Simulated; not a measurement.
# Rb2Cl6V2, PBE: a self-consistent calculation at fixed positions

Program: an electronic-structure code (development build), plane waves with its own PAW datasets. The cell matches entry 1530068 of the Crystallography Open Database, at 1.001 times its volume per atom.

## Input

Lengths are in Å, energies in eV and positions fractional. Keys for the starting density, mixing and convergence are left out.

```yaml
crystal:
  lattice:
    - [7.053127, 0.0, 0.0]
    - [-3.526564, 6.108192, 0.0]
    - [0.0, 0.0, 5.986806]
  atoms:
    - { symbol: Rb, position: [0.3333, 0.6667, 0.75] }
    - { symbol: Rb, position: [0.6666, 0.3333, 0.25] }
    - { symbol: Cl, position: [0.164, 0.328, 0.25] }
    - { symbol: Cl, position: [0.836, 0.164, 0.75] }
    - { symbol: Cl, position: [0.672, 0.836, 0.25] }
    - { symbol: Cl, position: [0.836, 0.672, 0.75] }
    - { symbol: Cl, position: [0.164, 0.836, 0.25] }
    - { symbol: Cl, position: [0.328, 0.164, 0.75] }
    - { symbol: V, position: [0.0, 0.0, 0.0] }
    - { symbol: V, position: [0.0, 0.0, 0.5] }
kpoints:
  mp_grid: { grid: [3, 3, 3], shift: [0.0, 0.0, 0.5] }
magnetization:
  spin_polarized: false
scf:
  occupations: { method: fermi_dirac }
  lower_state_search: "off"
hamiltonian:
  pseudopotentials: { kind: paw }
  xc: pbe
basis:
  ecutwfc: 420
```

## Result

- Free energy: -18849.6029 eV per cell, -1884.9603 eV per atom (its zero depends on the PAW datasets)
- Energy extrapolated to zero smearing: -18849.3062 eV per cell
- Valence electrons: 86
- k-points at the start of the run: 8
- Spin: not polarised

Electrons near each atom are the smooth valence density's integral over a sphere (radii in Å: Rb 1.40, Cl 1.28, V 1.40). The spheres may overlap, only waves up to 11 Å⁻¹ are summed, and the values aren't ionic charges.

| Atom | Electrons |
|---|---|
| Rb 1 | 7.43 |
| Rb 2 | 7.43 |
| Cl 3 | 6.25 |
| Cl 4 | 6.25 |
| Cl 5 | 6.25 |
| Cl 6 | 6.25 |
| Cl 7 | 6.25 |
| Cl 8 | 6.25 |
| V 9 | 12.01 |
| V 10 | 12.01 |

Long-wave Fourier components of the smooth valence density, as its integral over the cell times exp(-iG·r), in electrons:

| h k l | d, Å | Re | Im |
|---|---|---|---|
| 0 1 0 | 6.108 | 22.3 | 0.00 |
| 1 0 0 | 6.108 | 22.3 | 0.00 |
| 1 -1 0 | 6.108 | 22.3 | 0.00 |
| 0 1 1 | 4.276 | -1.75 | 0.00 |
| 0 1 -1 | 4.276 | 1.75 | 0.00 |
| 1 -1 1 | 4.276 | -1.75 | 0.00 |
| 1 -1 -1 | 4.276 | 1.75 | 0.00 |
| 1 0 1 | 4.276 | 1.75 | 0.00 |
| 1 0 -1 | 4.276 | -1.75 | 0.00 |
| 1 1 0 | 3.527 | 19.8 | 0.00 |
| 1 -2 0 | 3.527 | 19.8 | 0.00 |
| 2 -1 0 | 3.527 | 19.8 | 0.01 |
| 0 2 0 | 3.054 | 1.87 | 0.00 |
| 2 0 0 | 3.054 | 1.87 | 0.00 |

This state isn't known to be the ground state.
